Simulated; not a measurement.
# CuBr, PBE: a self-consistent calculation at fixed positions

Program: an electronic-structure code (development build), plane waves with its own PAW datasets. The cell is strained, with displaced atoms. It was generated, and needn't be a real material.

## Input

Lengths are in Å, energies in eV and positions fractional. Keys for the starting density, mixing and convergence are left out.

```yaml
crystal:
  lattice:
    - [-0.144104, 2.818533, 2.831052]
    - [2.87867, -0.148998, 2.835947]
    - [2.824526, 2.769284, -0.094854]
  atoms:
    - { symbol: Cu, position: [0.088337, 0.954622, 0.928303] }
    - { symbol: Br, position: [0.256172, 0.286137, 0.258373] }
kpoints:
  mp_grid: { grid: [5, 5, 5], shift: [0.5, 0.5, 0.5] }
magnetization:
  spin_polarized: false
scf:
  occupations: { method: fermi_dirac }
  lower_state_search: "off"
hamiltonian:
  pseudopotentials: { kind: paw }
  xc: pbe
basis:
  ecutwfc: 420
```

## Result

- Free energy: -9408.6837 eV per cell, -4704.3418 eV per atom (its zero depends on the PAW datasets)
- Energy extrapolated to zero smearing: -9408.6836 eV per cell
- Valence electrons: 26
- k-points at the start of the run: 63
- Spin: not polarised

Electrons near each atom are the smooth valence density's integral over a sphere (radii in Å: Cu 1.40, Br 1.40). The spheres may overlap, only waves up to 11 Å⁻¹ are summed, and the values aren't ionic charges.

| Atom | Electrons |
|---|---|
| Cu 1 | 18.48 |
| Br 2 | 6.19 |

Long-wave Fourier components of the smooth valence density, as the integral over the cell of the density times exp(-iG·r), in electrons:

| h k l | d, Å | Re | Im |
|---|---|---|---|
| 0 1 0 | 3.416 | 13.9 | 0.91 |
| 1 0 0 | 3.406 | 12.9 | -11.6 |
| 0 0 1 | 3.332 | 13.5 | 3.27 |
| 1 1 1 | 3.188 | 15.7 | 5.67 |
| 0 1 1 | 2.917 | 8.08 | 10.4 |
| 1 1 0 | 2.878 | 11.3 | -3.14 |
| 1 0 1 | 2.862 | 11.6 | -1.26 |
| 1 -1 0 | 2.118 | 8.96 | -8.77 |
| 1 0 -1 | 2.083 | 7.25 | -10.0 |
| 0 1 -1 | 2.067 | 12.5 | -2.10 |
| 1 2 1 | 2.016 | 11.0 | 4.80 |
| 2 1 1 | 1.994 | 11.3 | -4.45 |
| 1 1 2 | 1.976 | 9.82 | 6.47 |
| 1 -1 -1 | 1.799 | 2.77 | -9.78 |

This state isn't known to be the ground state.
